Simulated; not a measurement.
# SnB2O6Mg, PBE with spin-orbit coupling: a self-consistent calculation at fixed positions

Program: an electronic-structure code (development build), plane waves with its own PAW datasets. The cell is strained, with displaced atoms. It was generated, and needn't be a real material.

## Input

Lengths are in Å, energies in eV and positions fractional. Keys for the starting density, mixing and convergence are left out.

```yaml
crystal:
  lattice:
    - [2.301585, 4.102403, 0.012169]
    - [-2.506781, 4.220872, -0.114402]
    - [-2.304559, 1.384038, 5.019263]
  atoms:
    - { symbol: Sn, position: [0.485661, 0.019898, 0.483609] }
    - { symbol: B, position: [0.263588, 0.481425, 0.791175] }
    - { symbol: B, position: [0.769468, 0.519469, 0.183685] }
    - { symbol: O, position: [0.481644, 0.209761, 0.759615] }
    - { symbol: O, position: [0.234533, 0.757273, 0.744933] }
    - { symbol: O, position: [0.962109, 0.544635, 0.730322] }
    - { symbol: O, position: [0.477645, 0.771548, 0.244323] }
    - { symbol: O, position: [0.772168, 0.206042, 0.241482] }
    - { symbol: O, position: [0.030726, 0.518143, 0.241614] }
    - { symbol: Mg, position: [0.050694, 0.986932, 0.997622] }
kpoints:
  mp_grid: { grid: [5, 5, 4], shift: [0.5, 0.0, 0.0] }
magnetization:
  noncollinear: true
  spin_orbit: true
scf:
  occupations: { method: fermi_dirac }
hamiltonian:
  pseudopotentials: { kind: paw_fr }
  xc: pbe
basis:
  ecutwfc: 420
```

## Result

- Free energy: -11670.3211 eV per cell, -1167.0321 eV per atom (its zero depends on the PAW datasets)
- Energy extrapolated to zero smearing: -11670.3211 eV per cell
- Valence electrons: 66
- k-points at the start of the run: 51
- Spin: spinor wavefunctions, with every site's spin moment under 0.01 μB

Electrons near each atom are the smooth valence density's integral over a sphere (radii in Å: Sn 1.40, B 1.15, O 0.95, Mg 1.40). The spheres may overlap, only waves up to 11 Å⁻¹ are summed, and the values aren't ionic charges.

| Atom | Electrons |
|---|---|
| Sn 1 | 12.17 |
| B 2 | 6.88 |
| B 3 | 5.22 |
| O 4 | 5.95 |
| O 5 | 6.05 |
| O 6 | 5.93 |
| O 7 | 5.82 |
| O 8 | 5.83 |
| O 9 | 5.96 |
| Mg 10 | 9.31 |

Long-wave Fourier components of the smooth valence density, as the integral over the cell of the density times exp(-iG·r), in electrons:

| h k l | d, Å | Re | Im |
|---|---|---|---|
| 0 0 1 | 5.093 | -0.86 | -0.86 |
| 1 1 0 | 4.034 | -4.14 | 0.99 |
| 0 1 1 | 4.032 | -2.90 | -0.23 |
| 1 0 0 | 3.967 | -1.06 | -4.48 |
| 0 1 0 | 3.805 | 7.55 | 1.81 |
| 1 1 1 | 3.617 | 6.05 | -2.78 |
| 1 0 -1 | 3.546 | 5.11 | -1.66 |
| 1 1 -1 | 2.845 | 23.5 | -1.23 |
| 1 0 1 | 2.833 | 22.1 | -0.82 |
| 0 1 2 | 2.762 | 22.2 | 1.06 |
| 0 1 -1 | 2.551 | 0.21 | 1.92 |
| 0 0 2 | 2.547 | -12.0 | -0.49 |
| 1 2 1 | 2.452 | 4.27 | -3.64 |
| 1 1 2 | 2.436 | -0.38 | -3.80 |

This state isn't known to be the ground state.
